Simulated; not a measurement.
# TmGe2Rh2, RPBE: a self-consistent calculation at fixed positions

Program: an electronic-structure code (development build), plane waves with its own PAW datasets. The cell is a known structure type with other elements put in, at an estimated volume. It was generated, and needn't be a real material.

## Input

Lengths are in Å, energies in eV and positions fractional. Keys for the starting density, mixing and convergence are left out.

```yaml
crystal:
  lattice:
    - [0.0, 4.23022568, 0.0]
    - [4.23022568, 0.0, 0.0]
    - [2.11511335, 2.11511335, -4.96998607]
  atoms:
    - { symbol: Tm, position: [0.0, 0.0, 0.0], spin: 2, spin_axis: [0.36463, 0.36463, -0.85679] }
    - { symbol: Ge, position: [0.375, 0.375, 0.25] }
    - { symbol: Ge, position: [0.625, 0.625, 0.75] }
    - { symbol: Rh, position: [0.75, 0.25, 0.5], spin: -1, spin_axis: [0.36463, 0.36463, -0.85679] }
    - { symbol: Rh, position: [0.25, 0.75, 0.5], spin: 1, spin_axis: [0.36463, 0.36463, -0.85679] }
kpoints:
  mp_grid: { grid: [5, 5, 4], shift: [0.0, 0.0, 0.5] }
magnetization:
  noncollinear: true
  spin_orbit: false
scf:
  occupations: { method: cold, width: 0.1654 }
hamiltonian:
  pseudopotentials: { kind: paw }
  xc: rpbe
basis:
  ecutwfc: 420
```

## Result

- Free energy: -34349.6219 eV per cell, -6869.9244 eV per atom (its zero depends on the PAW datasets)
- Energy extrapolated to zero smearing: -34349.6034 eV per cell
- Valence electrons: 85
- k-points at the start of the run: 30
- Spin: spinor wavefunctions
- Total spin moment of the cell: about (0.5, 0.5, -1.1) μB

Electrons near each atom are the smooth valence density's integral over a sphere (radii in Å: Tm 1.40, Ge 1.40, Rh 1.40). The spheres may overlap, only waves up to 11 Å⁻¹ are summed, and the values aren't ionic charges. The spin moments are the program's own, under a smooth weight round each atom that overlaps its neighbours', so an atom can show some of a neighbour's spin and they needn't add up to the total.

| Atom | Electrons | Spin moment (x, y, z), μB |
|---|---|---|
| Tm 1 | 20.78 | 0.49, 0.49, -1.15 |
| Ge 2 | 13.40 | 0.00, 0.00, 0.00 |
| Ge 3 | 13.40 | 0.00, 0.00, 0.00 |
| Rh 4 | 16.51 | 0.00, 0.00, 0.01 |
| Rh 5 | 16.51 | 0.00, 0.00, 0.01 |

Long-wave Fourier components of the smooth valence density, as its integral over the cell times exp(-iG·r), in electrons:

| h k l | d, Å | Re | Im |
|---|---|---|---|
| 0 0 1 | 4.970 | -9.00 | 0.00 |
| 0 1 0 | 3.892 | 2.34 | 0.00 |
| 0 1 1 | 3.892 | 2.34 | 0.00 |
| 1 0 0 | 3.892 | 2.34 | 0.00 |
| 1 0 1 | 3.892 | 2.34 | 0.00 |
| 1 1 1 | 2.991 | 13.6 | 0.00 |
| 1 -1 0 | 2.991 | 13.6 | 0.00 |
| 0 1 2 | 2.608 | 26.9 | 0.00 |
| 0 1 -1 | 2.608 | 26.9 | 0.00 |
| 1 0 2 | 2.608 | 26.9 | 0.00 |
| 1 0 -1 | 2.608 | 26.9 | 0.00 |
| 1 1 0 | 2.563 | 32.7 | 0.00 |
| 1 1 2 | 2.563 | 32.7 | 0.00 |
| 1 -1 1 | 2.563 | 32.7 | 0.00 |

This state isn't known to be the ground state. An open f shell has many self-consistent states, and a run often ends in a higher one.
